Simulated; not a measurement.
# Mo6NaS8, PBEsol: a self-consistent calculation at fixed positions

Program: an electronic-structure code (development build), plane waves with its own PAW datasets. The cell is a known structure type with other elements put in, at an estimated volume. It was generated, and needn't be a real material.

## Input

Lengths are in Å, energies in eV and positions fractional. Keys for the starting density, mixing and convergence are left out.

```yaml
crystal:
  lattice:
    - [4.540694, 2.621573, 3.705163]
    - [-4.540694, 2.621573, 3.705163]
    - [0.0, -5.243145, 3.705163]
  atoms:
    - { symbol: Mo, position: [0.4154, 0.5592, 0.2329] }
    - { symbol: Mo, position: [0.2329, 0.4154, 0.5592] }
    - { symbol: Mo, position: [0.5592, 0.2329, 0.4154] }
    - { symbol: Mo, position: [0.5846, 0.4408, 0.7671] }
    - { symbol: Mo, position: [0.7671, 0.5846, 0.4408] }
    - { symbol: Mo, position: [0.4408, 0.7671, 0.5846] }
    - { symbol: Na, position: [0.0, 0.0, 0.0] }
    - { symbol: S, position: [0.7559, 0.3755, 0.1187] }
    - { symbol: S, position: [0.1187, 0.7559, 0.3755] }
    - { symbol: S, position: [0.3755, 0.1187, 0.7559] }
    - { symbol: S, position: [0.2441, 0.6245, 0.8813] }
    - { symbol: S, position: [0.8813, 0.2441, 0.6245] }
    - { symbol: S, position: [0.6245, 0.8813, 0.2441] }
    - { symbol: S, position: [0.2288, 0.2288, 0.2288] }
    - { symbol: S, position: [0.7712, 0.7712, 0.7712] }
kpoints:
  mp_grid: { grid: [3, 3, 3], shift: [0.0, 0.0, 0.0] }
magnetization:
  spin_polarized: false
scf:
  occupations: { method: fermi_dirac }
  lower_state_search: "off"
hamiltonian:
  pseudopotentials: { kind: paw }
  xc: pbesol
basis:
  ecutwfc: 420
```

## Result

- Free energy: -37951.5309 eV per cell, -2530.1021 eV per atom (its zero depends on the PAW datasets)
- Energy extrapolated to zero smearing: -37951.3857 eV per cell
- Valence electrons: 141
- k-points at the start of the run: 6
- Spin: not polarised

Electrons near each atom are the smooth valence density's integral over a sphere (radii in Å: Mo 1.40, Na 1.40, S 1.32). The spheres may overlap, only waves up to 11 Å⁻¹ are summed, and the values aren't ionic charges.

| Atom | Electrons |
|---|---|
| Mo 1 | 13.08 |
| Mo 2 | 13.08 |
| Mo 3 | 13.08 |
| Mo 4 | 13.08 |
| Mo 5 | 13.08 |
| Mo 6 | 13.08 |
| Na 7 | 8.38 |
| S 8 | 5.44 |
| S 9 | 5.44 |
| S 10 | 5.44 |
| S 11 | 5.44 |
| S 12 | 5.44 |
| S 13 | 5.44 |
| S 14 | 5.46 |
| S 15 | 5.46 |

Long-wave Fourier components of the smooth valence density, as its integral over the cell times exp(-iG·r), in electrons:

| h k l | d, Å | Re | Im |
|---|---|---|---|
| 0 0 1 | 6.420 | -30.7 | 0.00 |
| 0 1 0 | 6.420 | -30.7 | 0.00 |
| 1 0 0 | 6.420 | -30.7 | 0.00 |
| 0 1 -1 | 4.541 | 16.3 | 0.00 |
| 1 0 -1 | 4.541 | 16.3 | 0.00 |
| 1 -1 0 | 4.541 | 16.3 | 0.00 |
| 0 1 1 | 4.539 | 16.6 | 0.00 |
| 1 0 1 | 4.539 | 16.6 | 0.00 |
| 1 1 0 | 4.539 | 16.6 | 0.00 |
| 1 1 -1 | 3.707 | 8.72 | 0.00 |
| 1 -1 1 | 3.707 | 8.72 | 0.00 |
| 1 -1 -1 | 3.707 | 8.72 | 0.00 |
| 1 1 1 | 3.705 | 18.7 | 0.00 |
| 0 0 2 | 3.210 | 0.04 | 0.00 |

This state isn't known to be the ground state.
